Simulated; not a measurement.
# PdLu, a composed functional: a self-consistent calculation at fixed positions

Program: an electronic-structure code (development build), plane waves with its own PAW datasets. The cell is a known structure type with other elements put in, at an estimated volume. It was generated, and needn't be a real material.

## Input

Lengths are in Å, energies in eV and positions fractional. Keys for the starting density, mixing and convergence are left out.

```yaml
crystal:
  lattice:
    - [3.336264, 0.0, 0.0]
    - [0.0, 3.336264, 0.0]
    - [0.0, 0.0, 3.336264]
  atoms:
    - { symbol: Pd, position: [0.0, 0.0, 0.0] }
    - { symbol: Lu, position: [0.5, 0.5, 0.5] }
kpoints:
  mp_grid: { grid: [5, 5, 5], shift: [0.0, 0.0, 0.0] }
magnetization:
  spin_polarized: false
scf:
  occupations: { method: fermi_dirac }
  lower_state_search: "off"
hamiltonian:
  pseudopotentials: { kind: paw }
  xc: { exchange: { pbe: 0.27, b88: 0.73 }, correlation: lyp }
basis:
  ecutwfc: 420
```

## Result

- Free energy: -21730.9640 eV per cell, -10865.4820 eV per atom (its zero depends on the PAW datasets)
- Energy extrapolated to zero smearing: -21730.9384 eV per cell
- Valence electrons: 43
- k-points at the start of the run: 10
- Spin: not polarised

Electrons near each atom are the smooth valence density's integral over a sphere (radii in Å: Pd 1.40, Lu 1.40). The spheres may overlap, only waves up to 11 Å⁻¹ are summed, and the values aren't ionic charges.

| Atom | Electrons |
|---|---|
| Pd 1 | 17.51 |
| Lu 2 | 23.07 |

Long-wave Fourier components of the smooth valence density, as its integral over the cell times exp(-iG·r), in electrons:

| h k l | d, Å | Re | Im |
|---|---|---|---|
| 0 0 1 | 3.336 | -5.57 | 0.00 |
| 0 1 0 | 3.336 | -5.57 | 0.00 |
| 1 0 0 | 3.336 | -5.57 | 0.00 |
| 0 1 1 | 2.359 | 23.8 | 0.00 |
| 0 1 -1 | 2.359 | 23.8 | 0.00 |
| 1 0 1 | 2.359 | 23.8 | 0.00 |
| 1 0 -1 | 2.359 | 23.8 | 0.00 |
| 1 1 0 | 2.359 | 23.8 | 0.00 |
| 1 -1 0 | 2.359 | 23.8 | 0.00 |
| 1 1 1 | 1.926 | -5.21 | 0.00 |
| 1 1 -1 | 1.926 | -5.21 | 0.00 |
| 1 -1 1 | 1.926 | -5.21 | 0.00 |
| 1 -1 -1 | 1.926 | -5.21 | 0.00 |
| 0 0 2 | 1.668 | 15.4 | 0.00 |

This state isn't known to be the ground state.
